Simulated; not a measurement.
# Se6Yb2Nd2, LDA +U: a self-consistent calculation at fixed positions

Program: an electronic-structure code (development build), plane waves with its own PAW datasets. The cell matches entry 1532902 of the Crystallography Open Database, at 1.023 times its volume per atom.

## Input

Lengths are in Å, energies in eV and positions fractional. Keys for the starting density, mixing and convergence are left out.

```yaml
crystal:
  lattice:
    - [2.01584497, 6.57271756, 0.0]
    - [2.01584497, -6.57271756, 0.0]
    - [0.0, 0.0, -9.93338275]
  atoms:
    - { symbol: Se, position: [0.088, 0.912, 0.75] }
    - { symbol: Se, position: [0.912, 0.088, 0.25] }
    - { symbol: Yb, position: [0.0, 0.0, 0.0], spin: 1.0 }
    - { symbol: Yb, position: [0.0, 0.0, 0.5], spin: -1.0 }
    - { symbol: Se, position: [0.35551, 0.64449, 0.9366] }
    - { symbol: Se, position: [0.64449, 0.35551, 0.4366] }
    - { symbol: Se, position: [0.64449, 0.35551, 0.0634] }
    - { symbol: Se, position: [0.35551, 0.64449, 0.5634] }
    - { symbol: Nd, position: [0.74853, 0.25147, 0.75], spin: 3.0 }
    - { symbol: Nd, position: [0.25147, 0.74853, 0.25], spin: -3.0 }
kpoints:
  mp_grid: { grid: [5, 5, 2], shift: [0.5, 0.5, 0.0] }
magnetization:
  spin_polarized: true
scf:
  occupations: { method: fermi_dirac }
hamiltonian:
  pseudopotentials: { kind: paw }
  xc: lda
  hubbard:
    projectors: all-electron-ortho-atomic
    sites:
      - { species: Nd, l: f, u_eff: 4.04 }
      - { species: Yb, l: f, u_eff: 4.09 }
basis:
  ecutwfc: 420
```

## Result

- Free energy: -73722.6702 eV per cell, -7372.2670 eV per atom (its zero depends on the PAW datasets)
- Energy extrapolated to zero smearing: -73722.5432 eV per cell
- Valence electrons: 172
- k-points at the start of the run: 26 (the crystal's symmetry wasn't imposed)
- Spin: collinear
- Total spin moment of the cell: about 0.1 μB

Electrons near each atom are the smooth valence density's integral over a sphere (radii in Å: Se 1.40, Yb 1.40, Nd 1.40). The spheres may overlap, only waves up to 11 Å⁻¹ are summed, and the values aren't ionic charges. The spin moments are the program's own, from other spheres that don't overlap.

| Atom | Electrons | Spin moment, μB |
|---|---|---|
| Se 1 | 15.12 | -0.02 |
| Se 2 | 15.12 | 0.02 |
| Yb 3 | 22.15 | 0.00 |
| Yb 4 | 22.15 | 0.00 |
| Se 5 | 15.02 | -0.01 |
| Se 6 | 15.02 | 0.01 |
| Se 7 | 15.02 | 0.01 |
| Se 8 | 15.02 | -0.01 |
| Nd 9 | 11.36 | 3.02 |
| Nd 10 | 11.36 | -3.02 |

Long-wave Fourier components of the smooth valence density, as its integral over the cell times exp(-iG·r), in electrons:

| h k l | d, Å | Re | Im |
|---|---|---|---|
| 1 -1 0 | 6.573 | 19.4 | 0.00 |
| 1 -1 1 | 5.481 | 4.44 | 0.00 |
| 1 -1 -1 | 5.481 | -4.44 | 0.00 |
| 0 0 2 | 4.967 | 31.5 | 0.00 |
| 1 -1 2 | 3.963 | 34.9 | 0.00 |
| 1 -1 -2 | 3.963 | 34.9 | 0.00 |
| 0 1 0 | 3.854 | 27.5 | 0.00 |
| 1 0 0 | 3.854 | 27.5 | 0.00 |
| 0 1 1 | 3.593 | -11.9 | 0.01 |
| 0 1 -1 | 3.593 | 11.9 | -0.01 |
| 1 0 1 | 3.593 | 11.9 | -0.01 |
| 1 0 -1 | 3.593 | -11.9 | 0.01 |
| 2 -2 0 | 3.286 | -5.52 | 0.00 |
| 2 -2 1 | 3.120 | 25.6 | 0.00 |

This state isn't known to be the ground state. An open f shell has many self-consistent states, and a run often ends in a higher one.
